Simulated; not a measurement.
# Se2CrS2, revPBE0: a self-consistent calculation at fixed positions

Program: an electronic-structure code (development build), plane waves with its own PAW datasets. The cell is a crystal's, with a point defect. It was generated, and needn't be a real material.

## Input

Lengths are in Å, energies in eV and positions fractional. Keys for the starting density, mixing and convergence are left out.

```yaml
crystal:
  lattice:
    - [1.956656, -3.414108, 0.002745]
    - [-1.949204, 1.135823, 8.03365]
    - [-1.899976, -3.381384, 0.008314]
  atoms:
    - { symbol: Se, position: [0.677668, 0.504759, 0.186787] }
    - { symbol: Cr, position: [0.667523, 0.003863, 0.655906], spin: 3.0 }
    - { symbol: S, position: [0.866253, 0.807032, 0.048815] }
    - { symbol: S, position: [0.39391, 0.173762, 0.283799] }
    - { symbol: Se, position: [0.264038, 0.367473, 0.821573] }
kpoints:
  mp_grid: { grid: [3, 1, 3], shift: [0, 0, 0] }
magnetization:
  spin_polarized: true
scf:
  occupations: { method: fermi_dirac }
hamiltonian:
  pseudopotentials: { kind: paw }
  xc: revpbe0
basis:
  ecutwfc: 420
```

## Result

The hybrid ran on the mesh above. Its free energy and density were then corrected to a 6×3×6 mesh, by adding the change that a revPBE run showed between the two meshes.

- Free energy: -16134.3446 eV per cell, -3226.8689 eV per atom (its zero depends on the PAW datasets)
- Valence electrons: 58
- k-points at the start of the run: 5
- Spin: collinear
- Total spin moment of the cell: about 3.9 μB

Electrons near each atom are the smooth valence density's integral over a sphere (radii in Å: Se 1.40, Cr 1.40, S 1.32). The spheres may overlap, only waves up to 11 Å⁻¹ are summed, and the values aren't ionic charges. The spin moments are the program's own, from other spheres that don't overlap.

| Atom | Electrons | Spin moment, μB |
|---|---|---|
| Se 1 | 15.07 | 0.06 |
| Cr 2 | 12.79 | 3.50 |
| S 3 | 5.22 | -0.08 |
| S 4 | 5.39 | -0.12 |
| Se 5 | 15.13 | -0.05 |

Long-wave Fourier components of the smooth valence density, as its integral over the cell times exp(-iG·r), in electrons:

| h k l | d, Å | Re | Im |
|---|---|---|---|
| 0 1 0 | 8.033 | -7.61 | -10.6 |
| 0 2 0 | 4.016 | 17.1 | 10.7 |
| 1 0 1 | 3.366 | 14.3 | -1.80 |
| 1 -1 0 | 3.346 | 12.8 | 1.21 |
| 0 0 1 | 3.297 | 6.10 | 4.13 |
| 1 -1 1 | 3.267 | -14.3 | -8.23 |
| 1 0 0 | 3.252 | -11.2 | 7.68 |
| 0 1 1 | 3.213 | -6.09 | 9.67 |
| 1 1 1 | 2.963 | -20.7 | -14.6 |
| 1 -2 0 | 2.948 | -18.3 | 15.7 |
| 0 1 -1 | 2.909 | -17.9 | -10.0 |
| 1 -2 1 | 2.772 | -5.07 | -12.4 |
| 1 1 0 | 2.765 | -9.92 | 8.95 |
| 0 2 1 | 2.745 | -13.3 | 4.95 |

This state isn't known to be the ground state. A hybrid can settle in a wrong state on a partly filled d or f shell, so these values are doubtful.
